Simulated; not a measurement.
# Sc2Al2O2C2, PBE: a self-consistent calculation at fixed positions

Program: an electronic-structure code (development build), plane waves with its own PAW datasets. The cell is strained, with displaced atoms. It was generated, and needn't be a real material.

## Input

Lengths are in Å, energies in eV and positions fractional. Keys for the starting density, mixing and convergence are left out.

```yaml
crystal:
  lattice:
    - [1.615851, 2.909476, -0.016159]
    - [-1.635038, 2.920554, 0.012025]
    - [-0.080395, -1.950694, 9.852811]
  atoms:
    - { symbol: Sc, position: [0.948766, 0.035319, 0.991145] }
    - { symbol: Sc, position: [0.51475, 0.582383, 0.503979] }
    - { symbol: Al, position: [0.745599, 0.734462, 0.211175] }
    - { symbol: Al, position: [0.354092, 0.234629, 0.785428] }
    - { symbol: O, position: [0.155841, 0.223679, 0.591679] }
    - { symbol: O, position: [0.842941, 0.77415, 0.39094] }
    - { symbol: C, position: [0.601472, 0.634994, 0.850256] }
    - { symbol: C, position: [0.39223, 0.363205, 0.132361] }
kpoints:
  mp_grid: { grid: [6, 6, 2], shift: [0.5, 0.0, 0.0] }
magnetization:
  spin_polarized: false
scf:
  occupations: { method: fermi_dirac }
  lower_state_search: "off"
hamiltonian:
  pseudopotentials: { kind: paw }
  xc: pbe
total_charge: -1
basis:
  ecutwfc: 420
```

## Result

- Free energy: -6979.0027 eV per cell, -872.3753 eV per atom (its zero depends on the PAW datasets)
- Energy extrapolated to zero smearing: -6978.9553 eV per cell
- Valence electrons: 49
- k-points at the start of the run: 36
- Spin: not polarised

Electrons near each atom are the smooth valence density's integral over a sphere (radii in Å: Sc 1.40, Al 1.40, O 0.95, C 1.06). The spheres may overlap, only waves up to 11 Å⁻¹ are summed, and the values aren't ionic charges.

| Atom | Electrons |
|---|---|
| Sc 1 | 10.15 |
| Sc 2 | 10.35 |
| Al 3 | 3.29 |
| Al 4 | 3.22 |
| O 5 | 5.86 |
| O 6 | 5.83 |
| C 7 | 4.03 |
| C 8 | 3.96 |

Long-wave Fourier components of the smooth valence density, as its integral over the cell times exp(-iG·r), in electrons:

| h k l | d, Å | Re | Im |
|---|---|---|---|
| 0 0 1 | 9.850 | -3.27 | 0.58 |
| 0 0 2 | 4.925 | 16.3 | 0.71 |
| 0 0 3 | 3.283 | -2.95 | 1.29 |
| 1 1 -1 | 2.901 | -0.80 | 3.68 |
| 1 1 0 | 2.859 | 4.27 | -2.80 |
| 0 1 0 | 2.838 | -1.10 | 1.68 |
| 1 0 0 | 2.814 | 0.57 | 2.51 |
| 1 0 -1 | 2.789 | 2.82 | 1.85 |
| 0 1 -1 | 2.788 | 5.08 | -4.31 |
| 1 1 -2 | 2.713 | 10.5 | -3.28 |
| 0 1 1 | 2.670 | 10.5 | -3.91 |
| 1 0 1 | 2.630 | 7.45 | 1.00 |
| 1 1 1 | 2.613 | 12.4 | 5.19 |
| 1 0 -2 | 2.569 | 10.7 | 0.35 |

This state isn't known to be the ground state.
